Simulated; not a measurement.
# Au4Ge4Lu4, r2SCAN: a self-consistent calculation at fixed positions

Program: an electronic-structure code (development build), plane waves with its own PAW datasets. The cell is a known structure type with other elements put in, at an estimated volume. It was generated, and needn't be a real material.

## Input

Lengths are in Å, energies in eV and positions fractional. Keys for the starting density, mixing and convergence are left out.

```yaml
crystal:
  lattice:
    - [7.213241, 0.0, 0.0]
    - [0.0, 7.803731, 0.0]
    - [0.0, 0.0, 4.370784]
  atoms:
    - { symbol: Au, position: [0.2067, 0.3697, 0.25] }
    - { symbol: Au, position: [0.7933, 0.6303, 0.75] }
    - { symbol: Au, position: [0.7067, 0.1303, 0.25] }
    - { symbol: Au, position: [0.2933, 0.8697, 0.75] }
    - { symbol: Ge, position: [0.342, 0.0597, 0.25] }
    - { symbol: Ge, position: [0.658, 0.9403, 0.75] }
    - { symbol: Ge, position: [0.842, 0.4403, 0.25] }
    - { symbol: Ge, position: [0.158, 0.5597, 0.75] }
    - { symbol: Lu, position: [0.489, 0.664, 0.25] }
    - { symbol: Lu, position: [0.511, 0.336, 0.75] }
    - { symbol: Lu, position: [0.989, 0.836, 0.25] }
    - { symbol: Lu, position: [0.011, 0.164, 0.75] }
kpoints:
  mp_grid: { grid: [3, 3, 4], shift: [0.5, 0.5, 0.0] }
magnetization:
  spin_polarized: false
scf:
  occupations: { method: cold, width: 0.2554 }
  lower_state_search: "off"
hamiltonian:
  pseudopotentials: { kind: paw }
  xc: r2scan
basis:
  ecutwfc: 500
```

## Result

- Free energy: -128847.3320 eV per cell, -10737.2777 eV per atom (its zero depends on the PAW datasets)
- Energy extrapolated to zero smearing: -128847.3238 eV per cell
- Valence electrons: 232
- k-points at the start of the run: 12
- Spin: not polarised

Electrons near each atom are the smooth valence density's integral over a sphere (radii in Å: Au 1.40, Ge 1.40, Lu 1.40). The spheres may overlap, only waves up to 11 Å⁻¹ are summed, and the values aren't ionic charges.

| Atom | Electrons |
|---|---|
| Au 1 | 18.07 |
| Au 2 | 18.07 |
| Au 3 | 18.07 |
| Au 4 | 18.07 |
| Ge 5 | 13.04 |
| Ge 6 | 13.04 |
| Ge 7 | 13.04 |
| Ge 8 | 13.04 |
| Lu 9 | 22.81 |
| Lu 10 | 22.81 |
| Lu 11 | 22.81 |
| Lu 12 | 22.81 |

Long-wave Fourier components of the smooth valence density, as the integral over the cell of the density times exp(-iG·r), in electrons:

| h k l | d, Å | Re | Im |
|---|---|---|---|
| 1 1 0 | 5.297 | 7.84 | 0.00 |
| 1 -1 0 | 5.297 | 7.84 | 0.00 |
| 0 2 0 | 3.902 | -8.14 | 0.00 |
| 0 1 1 | 3.813 | 9.23 | 0.00 |
| 0 1 -1 | 3.813 | -9.23 | 0.00 |
| 2 0 0 | 3.607 | 11.4 | 0.00 |
| 1 2 0 | 3.432 | 22.0 | 0.00 |
| 1 -2 0 | 3.432 | -22.0 | 0.00 |
| 1 1 1 | 3.371 | 4.32 | 0.00 |
| 1 1 -1 | 3.371 | -4.32 | 0.00 |
| 1 -1 1 | 3.371 | 4.32 | 0.00 |
| 1 -1 -1 | 3.371 | -4.32 | 0.00 |
| 2 1 0 | 3.274 | -14.0 | 0.00 |
| 2 -1 0 | 3.274 | 14.0 | 0.00 |

This state isn't known to be the ground state.
